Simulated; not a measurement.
# Sr4Ti2O8, PBE: a self-consistent calculation at fixed positions

Program: an electronic-structure code (development build), plane waves with its own PAW datasets. The cell is strained, with displaced atoms. It was generated, and needn't be a real material.

## Input

Lengths are in Å, energies in eV and positions fractional. Keys for the starting density, mixing and convergence are left out.

```yaml
crystal:
  lattice:
    - [-1.906639, 1.890329, 6.130728]
    - [3.792598, -0.005304, -0.00474]
    - [-0.010608, 7.590837, -0.012369]
  atoms:
    - { symbol: Sr, position: [0.705458, 0.355638, 0.319114] }
    - { symbol: Sr, position: [0.713144, 0.350915, 0.817785] }
    - { symbol: Sr, position: [0.284911, 0.642449, 0.17883] }
    - { symbol: Sr, position: [0.290727, 0.660655, 0.677413] }
    - { symbol: Ti, position: [0.002209, 0.007461, 0.998437] }
    - { symbol: Ti, position: [0.000333, 0.996992, 0.501341] }
    - { symbol: O, position: [0.99823, 0.002565, 0.250551] }
    - { symbol: O, position: [0.997971, 0.993758, 0.752961] }
    - { symbol: O, position: [0.003477, 0.500594, 0.998873] }
    - { symbol: O, position: [0.000815, 0.499345, 0.500252] }
    - { symbol: O, position: [0.299422, 0.157197, 0.922151] }
    - { symbol: O, position: [0.303721, 0.150243, 0.41866] }
    - { symbol: O, position: [0.698219, 0.841008, 0.578792] }
    - { symbol: O, position: [0.700408, 0.845472, 0.070763] }
kpoints:
  mp_grid: { grid: [3, 5, 3], shift: [0.5, 0.0, 0.0] }
magnetization:
  spin_polarized: false
scf:
  occupations: { method: fermi_dirac }
  lower_state_search: "off"
hamiltonian:
  pseudopotentials: { kind: paw }
  xc: pbe
basis:
  ecutwfc: 420
```

## Result

- Free energy: -23737.0133 eV per cell, -1695.5010 eV per atom (its zero depends on the PAW datasets)
- Energy extrapolated to zero smearing: -23737.0133 eV per cell
- Valence electrons: 112
- k-points at the start of the run: 23
- Spin: not polarised

Electrons near each atom are the smooth valence density's integral over a sphere (radii in Å: Sr 1.40, Ti 1.40, O 0.95). The spheres may overlap, only waves up to 11 Å⁻¹ are summed, and the values aren't ionic charges.

| Atom | Electrons |
|---|---|
| Sr 1 | 8.15 |
| Sr 2 | 8.16 |
| Sr 3 | 8.16 |
| Sr 4 | 8.16 |
| Ti 5 | 13.03 |
| Ti 6 | 12.86 |
| O 7 | 5.83 |
| O 8 | 5.84 |
| O 9 | 5.84 |
| O 10 | 5.83 |
| O 11 | 5.74 |
| O 12 | 5.73 |
| O 13 | 5.73 |
| O 14 | 5.73 |

Long-wave Fourier components of the smooth valence density, as its integral over the cell times exp(-iG·r), in electrons:

| h k l | d, Å | Re | Im |
|---|---|---|---|
| 0 0 1 | 7.258 | 0.17 | 0.39 |
| 1 0 0 | 6.131 | 28.5 | -0.22 |
| 1 0 1 | 5.554 | -0.01 | 0.15 |
| 1 0 -1 | 4.126 | 0.92 | -0.39 |
| 0 0 2 | 3.629 | 13.3 | 0.34 |
| 1 -1 0 | 3.626 | 14.2 | -0.25 |
| 1 0 2 | 3.622 | 15.1 | -0.17 |
| 0 1 0 | 3.621 | 14.2 | 0.19 |
| 1 -1 1 | 3.365 | 0.40 | 0.73 |
| 0 1 1 | 3.355 | -0.71 | -0.21 |
| 2 0 1 | 3.177 | -0.70 | -0.46 |
| 0 1 -1 | 3.136 | 0.66 | -1.29 |
| 1 -1 -1 | 3.135 | 0.42 | 1.13 |
| 2 0 0 | 3.066 | 1.20 | -0.49 |

This state isn't known to be the ground state.
